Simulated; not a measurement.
# PbPd, r2SCAN: a self-consistent calculation at fixed positions

Program: an electronic-structure code (development build), plane waves with its own PAW datasets. The cell is a known structure type with other elements put in, at an estimated volume. It was generated, and needn't be a real material.

## Input

Lengths are in Å, energies in eV and positions fractional. Keys for the starting density, mixing and convergence are left out.

```yaml
crystal:
  lattice:
    - [0.0, 2.84139606, 2.84139606]
    - [2.84139606, 0.0, 2.84139606]
    - [2.84139606, 2.84139606, 0.0]
  atoms:
    - { symbol: Pb, position: [0.0, 0.0, 0.0] }
    - { symbol: Pd, position: [0.5, 0.5, 0.5] }
kpoints:
  mp_grid: { grid: [6, 6, 6], shift: [0.0, 0.0, 0.0] }
magnetization:
  spin_polarized: false
scf:
  occupations: { method: methfessel_paxton, width: 0.199 }
  lower_state_search: "off"
hamiltonian:
  pseudopotentials: { kind: paw }
  xc: r2scan
basis:
  ecutwfc: 500
```

## Result

- Free energy: -18906.8178 eV per cell, -9453.4089 eV per atom (its zero depends on the PAW datasets)
- Energy extrapolated to zero smearing: -18906.8182 eV per cell
- Valence electrons: 32
- k-points at the start of the run: 16
- Spin: not polarised

Electrons near each atom are the smooth valence density's integral over a sphere (radii in Å: Pb 1.40, Pd 1.40). The spheres may overlap, only waves up to 11 Å⁻¹ are summed, and the values aren't ionic charges.

| Atom | Electrons |
|---|---|
| Pb 1 | 12.05 |
| Pd 2 | 17.32 |

Long-wave Fourier components of the smooth valence density, as the integral over the cell of the density times exp(-iG·r), in electrons:

| h k l | d, Å | Re | Im |
|---|---|---|---|
| 0 0 1 | 3.281 | -4.34 | 0.00 |
| 0 1 0 | 3.281 | -4.34 | 0.00 |
| 1 0 0 | 3.281 | -4.34 | 0.00 |
| 1 1 1 | 3.281 | -4.34 | 0.00 |
| 0 1 1 | 2.841 | 18.2 | 0.00 |
| 1 0 1 | 2.841 | 18.2 | 0.00 |
| 1 1 0 | 2.841 | 18.2 | 0.00 |
| 0 1 -1 | 2.009 | 11.8 | 0.00 |
| 1 0 -1 | 2.009 | 11.8 | 0.00 |
| 1 1 2 | 2.009 | 11.8 | 0.00 |
| 1 2 1 | 2.009 | 11.8 | 0.00 |
| 1 -1 0 | 2.009 | 11.8 | 0.00 |
| 2 1 1 | 2.009 | 11.8 | 0.00 |
| 0 1 2 | 1.713 | -2.52 | 0.00 |

This state isn't known to be the ground state.
